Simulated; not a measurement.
# Tl3Pd3Gd3, LDA: a self-consistent calculation at fixed positions

Program: an electronic-structure code (development build), plane waves with its own PAW datasets. The cell matches entry 1523616 of the Crystallography Open Database, at 0.980 times its volume per atom.

## Input

Lengths are in Å, energies in eV and positions fractional. Keys for the starting density, mixing and convergence are left out.

```yaml
crystal:
  lattice:
    - [3.857368, 6.681155, 0.0]
    - [-3.857368, 6.681155, 0.0]
    - [0.0, 0.0, 3.78187]
  atoms:
    - { symbol: Tl, position: [0.245, 0.755, 0.0] }
    - { symbol: Tl, position: [0.755, 0.0, 0.0] }
    - { symbol: Tl, position: [0.0, 0.245, 0.0] }
    - { symbol: Pd, position: [0.0, 0.0, 0.5] }
    - { symbol: Pd, position: [0.3333, 0.3334, 0.0] }
    - { symbol: Pd, position: [0.6667, 0.6666, 0.0] }
    - { symbol: Gd, position: [0.585, 0.415, 0.5] }
    - { symbol: Gd, position: [0.415, 0.0, 0.5] }
    - { symbol: Gd, position: [0.0, 0.585, 0.5] }
kpoints:
  mp_grid: { grid: [3, 3, 5], shift: [0.0, 0.0, 0.0] }
magnetization:
  spin_polarized: false
scf:
  occupations: { method: fermi_dirac }
  lower_state_search: "off"
hamiltonian:
  pseudopotentials: { kind: paw }
  xc: lda
basis:
  ecutwfc: 420
```

## Result

- Free energy: -81340.4529 eV per cell, -9037.8281 eV per atom (its zero depends on the PAW datasets)
- Energy extrapolated to zero smearing: -81339.1654 eV per cell
- Valence electrons: 147
- k-points at the start of the run: 12
- Spin: not polarised

Electrons near each atom are the smooth valence density's integral over a sphere (radii in Å: Tl 1.40, Pd 1.40, Gd 1.40). The spheres may overlap, only waves up to 11 Å⁻¹ are summed, and the values aren't ionic charges.

| Atom | Electrons |
|---|---|
| Tl 1 | 11.51 |
| Tl 2 | 11.51 |
| Tl 3 | 11.51 |
| Pd 4 | 17.56 |
| Pd 5 | 17.34 |
| Pd 6 | 17.34 |
| Gd 7 | 15.89 |
| Gd 8 | 15.89 |
| Gd 9 | 15.89 |

Long-wave Fourier components of the smooth valence density, as its integral over the cell times exp(-iG·r), in electrons:

| h k l | d, Å | Re | Im |
|---|---|---|---|
| 0 1 0 | 6.681 | 0.55 | 0.00 |
| 1 0 0 | 6.681 | 0.57 | 0.00 |
| 1 1 0 | 6.681 | 0.57 | 0.00 |
| 1 2 0 | 3.857 | 17.4 | -7.08 |
| 1 -1 0 | 3.857 | 17.4 | -7.08 |
| 2 1 0 | 3.857 | 17.4 | 7.08 |
| 0 0 1 | 3.782 | 1.86 | 0.00 |
| 0 2 0 | 3.341 | 14.8 | 0.00 |
| 2 0 0 | 3.341 | 14.8 | 0.00 |
| 2 2 0 | 3.341 | 14.8 | 0.00 |
| 0 1 1 | 3.291 | -8.81 | 0.00 |
| 0 1 -1 | 3.291 | -8.81 | 0.00 |
| 1 0 1 | 3.291 | -8.79 | 0.00 |
| 1 0 -1 | 3.291 | -8.79 | 0.00 |

This state isn't known to be the ground state.
